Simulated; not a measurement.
# GdNiSb, a composed functional: a self-consistent calculation at fixed positions

Program: an electronic-structure code (development build), plane waves with its own PAW datasets. The cell is a known structure type with other elements put in, then strained and with its atoms displaced. It was generated, and needn't be a real material.

## Input

Lengths are in Å, energies in eV and positions fractional. Keys for the starting density, mixing and convergence are left out.

```yaml
crystal:
  lattice:
    - [-0.220558, 3.1794, 3.222652]
    - [2.982856, -0.074152, 3.076247]
    - [3.042345, 3.092484, -0.133642]
  atoms:
    - { symbol: Gd, position: [0.497239, 0.52201, 0.481604], spin: 7.0 }
    - { symbol: Ni, position: [0.292002, 0.206755, 0.218542], spin: 2.0 }
    - { symbol: Sb, position: [0.990045, 0.980176, 0.013078] }
kpoints:
  mp_grid: { grid: [3, 3, 3], shift: [0, 0, 0] }
magnetization:
  spin_polarized: true
scf:
  occupations: { method: fermi_dirac }
hamiltonian:
  pseudopotentials: { kind: paw }
  xc:
    exchange: pbe
    correlation: pbe
    exx: [{ coeff: 0.183, omega: 0.676 }, { coeff: 0.062 }]
basis:
  ecutwfc: 420
```

## Result

The hybrid ran on the mesh above. Its free energy and density were then corrected to a 5×5×5 mesh, by adding the change that a PBE run showed between the two meshes.

- Free energy: -21661.7609 eV per cell, -7220.5870 eV per atom (its zero depends on the PAW datasets)
- Valence electrons: 51
- k-points at the start of the run: 14
- Spin: collinear
- Total spin moment of the cell: about 7.0 μB

Electrons near each atom are the smooth valence density's integral over a sphere (radii in Å: Gd 1.40, Ni 1.38, Sb 1.40). The spheres may overlap, only waves up to 11 Å⁻¹ are summed, and the values aren't ionic charges. The spin moments are the program's own, from other spheres that don't overlap.

| Atom | Electrons | Spin moment, μB |
|---|---|---|
| Gd 1 | 15.88 | 6.96 |
| Ni 2 | 17.88 | -0.08 |
| Sb 3 | 13.29 | -0.04 |

Long-wave Fourier components of the smooth valence density, as its integral over the cell times exp(-iG·r), in electrons:

| h k l | d, Å | Re | Im |
|---|---|---|---|
| 1 0 0 | 3.835 | -5.82 | -14.2 |
| 0 0 1 | 3.696 | 1.19 | -16.9 |
| 0 1 0 | 3.606 | 2.30 | -11.4 |
| 1 1 1 | 3.492 | -4.79 | 15.5 |
| 1 1 0 | 3.207 | 6.01 | 0.32 |
| 1 0 1 | 3.170 | 6.06 | 2.21 |
| 0 1 1 | 3.111 | 7.44 | -6.17 |
| 1 0 -1 | 2.338 | 25.5 | -5.09 |
| 1 -1 0 | 2.279 | 24.4 | -5.18 |
| 2 1 1 | 2.255 | 25.8 | 0.52 |
| 0 1 -1 | 2.254 | 25.4 | 0.32 |
| 1 1 2 | 2.166 | 23.9 | 5.33 |
| 1 2 1 | 2.141 | 23.0 | 5.51 |
| 2 1 0 | 1.986 | 1.82 | 12.2 |

This state isn't known to be the ground state.
